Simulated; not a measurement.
# Cu2GeRuS4, BLYP: a self-consistent calculation at fixed positions

Program: an electronic-structure code (development build), plane waves with its own PAW datasets. The cell is a known structure type with other elements put in, at an estimated volume. It was generated, and needn't be a real material.

## Input

Lengths are in Å, energies in eV and positions fractional. Keys for the starting density, mixing and convergence are left out.

```yaml
crystal:
  lattice:
    - [0.0, 5.434592, 0.0]
    - [5.434592, 0.0, 0.0]
    - [2.717296, 2.717296, -5.349748]
  atoms:
    - { symbol: Cu, position: [0.25, 0.75, 0.5] }
    - { symbol: Cu, position: [0.75, 0.25, 0.5] }
    - { symbol: Ge, position: [0.5, 0.5, 0.0] }
    - { symbol: Ru, position: [0.0, 0.0, 0.0] }
    - { symbol: S, position: [0.3794, 0.3794, 0.7526] }
    - { symbol: S, position: [0.6206, 0.132, 0.2474] }
    - { symbol: S, position: [0.868, 0.868, 0.7526] }
    - { symbol: S, position: [0.132, 0.6206, 0.2474] }
kpoints:
  mp_grid: { grid: [4, 4, 4], shift: [0.0, 0.0, 0.5] }
magnetization:
  spin_polarized: false
scf:
  occupations: { method: fermi_dirac }
  lower_state_search: "off"
hamiltonian:
  pseudopotentials: { kind: paw }
  xc: blyp
basis:
  ecutwfc: 420
```

## Result

- Free energy: -27094.1159 eV per cell, -3386.7645 eV per atom (its zero depends on the PAW datasets)
- Energy extrapolated to zero smearing: -27094.0218 eV per cell
- Valence electrons: 92
- k-points at the start of the run: 11
- Spin: not polarised

Electrons near each atom are the smooth valence density's integral over a sphere (radii in Å: Cu 1.40, Ge 1.40, Ru 1.40, S 1.32). The spheres may overlap, only waves up to 11 Å⁻¹ are summed, and the values aren't ionic charges.

| Atom | Electrons |
|---|---|
| Cu 1 | 18.62 |
| Cu 2 | 18.62 |
| Ge 3 | 13.17 |
| Ru 4 | 15.12 |
| S 5 | 5.46 |
| S 6 | 5.46 |
| S 7 | 5.46 |
| S 8 | 5.46 |

Long-wave Fourier components of the smooth valence density, as its integral over the cell times exp(-iG·r), in electrons:

| h k l | d, Å | Re | Im |
|---|---|---|---|
| 0 0 1 | 5.350 | -8.74 | 0.00 |
| 0 1 0 | 4.845 | 0.79 | 0.00 |
| 0 1 1 | 4.845 | 0.79 | 0.00 |
| 1 0 0 | 4.845 | 0.79 | 0.00 |
| 1 0 1 | 4.845 | 0.79 | 0.00 |
| 1 1 1 | 3.843 | -9.62 | 0.00 |
| 1 -1 0 | 3.843 | -9.62 | 0.00 |
| 1 1 0 | 3.121 | 49.4 | 11.2 |
| 1 1 2 | 3.121 | 49.4 | -11.2 |
| 1 -1 1 | 3.121 | 49.4 | 11.2 |
| 1 -1 -1 | 3.121 | 49.4 | -11.2 |
| 0 1 2 | 2.982 | 0.31 | 0.00 |
| 0 1 -1 | 2.982 | 0.31 | 0.00 |
| 1 0 2 | 2.982 | 0.31 | 0.00 |

This state isn't known to be the ground state.
